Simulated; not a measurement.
# Cr2ErTeO6, r2SCAN: a self-consistent calculation at fixed positions

Program: an electronic-structure code (development build), plane waves with its own PAW datasets. The cell is a known structure type with other elements put in, at an estimated volume. It was generated, and needn't be a real material.

## Input

Lengths are in Å, energies in eV and positions fractional. Keys for the starting density, mixing and convergence are left out.

```yaml
crystal:
  lattice:
    - [5.301871, 0.0, 0.0]
    - [-2.650935, 4.591562, 0.0]
    - [-2.650935, 1.530521, 4.731571]
  atoms:
    - { symbol: Cr, position: [0.29, 0.71, 0.87] }
    - { symbol: Cr, position: [0.76, 0.24, 0.28] }
    - { symbol: Er, position: [0.993, 0.007, 0.979] }
    - { symbol: Te, position: [0.5, 0.5, 0.5] }
    - { symbol: O, position: [0.126, 0.278, 0.231] }
    - { symbol: O, position: [0.722, 0.617, 0.231] }
    - { symbol: O, position: [0.383, 0.874, 0.231] }
    - { symbol: O, position: [0.228, 0.386, 0.728] }
    - { symbol: O, position: [0.614, 0.114, 0.728] }
    - { symbol: O, position: [0.886, 0.772, 0.728] }
kpoints:
  mp_grid: { grid: [4, 4, 4], shift: [0.0, 0.0, 0.0] }
magnetization:
  spin_polarized: false
scf:
  occupations: { method: fermi_dirac }
  lower_state_search: standard
hamiltonian:
  pseudopotentials: { kind: paw }
  xc: r2scan
basis:
  ecutwfc: 500
```

## Result

- Free energy: -29264.8251 eV per cell, -2926.4825 eV per atom (its zero depends on the PAW datasets)
- Energy extrapolated to zero smearing: -29264.5625 eV per cell
- Valence electrons: 102
- k-points at the start of the run: 14
- Spin: not polarised

Electrons near each atom are the smooth valence density's integral over a sphere (radii in Å: Cr 1.40, Er 1.40, Te 1.40, O 0.95). The spheres may overlap, only waves up to 11 Å⁻¹ are summed, and the values aren't ionic charges.

| Atom | Electrons |
|---|---|
| Cr 1 | 13.38 |
| Cr 2 | 13.39 |
| Er 3 | 20.88 |
| Te 4 | 14.58 |
| O 5 | 5.80 |
| O 6 | 5.80 |
| O 7 | 5.80 |
| O 8 | 5.79 |
| O 9 | 5.79 |
| O 10 | 5.79 |

Long-wave Fourier components of the smooth valence density, as its integral over the cell times exp(-iG·r), in electrons:

| h k l | d, Å | Re | Im |
|---|---|---|---|
| 0 0 1 | 4.732 | 11.1 | -0.49 |
| 1 0 0 | 4.369 | 3.34 | 0.67 |
| 1 -1 -1 | 4.369 | 3.34 | -0.67 |
| 0 1 0 | 4.369 | 3.34 | -0.67 |
| 1 0 -1 | 3.855 | 11.1 | -10.2 |
| 1 -1 0 | 3.855 | 11.1 | 10.2 |
| 0 1 1 | 3.855 | 11.1 | 10.2 |
| 0 1 -1 | 2.808 | 32.6 | 6.22 |
| 1 0 1 | 2.808 | 32.6 | -6.22 |
| 1 -1 -2 | 2.808 | 32.6 | 6.22 |
| 1 1 0 | 2.651 | 27.1 | 0.28 |
| 1 -2 -1 | 2.651 | 27.1 | 0.28 |
| 2 -1 -1 | 2.651 | 27.1 | -0.28 |
| 0 1 2 | 2.415 | -0.29 | 7.64 |

This state isn't known to be the ground state.
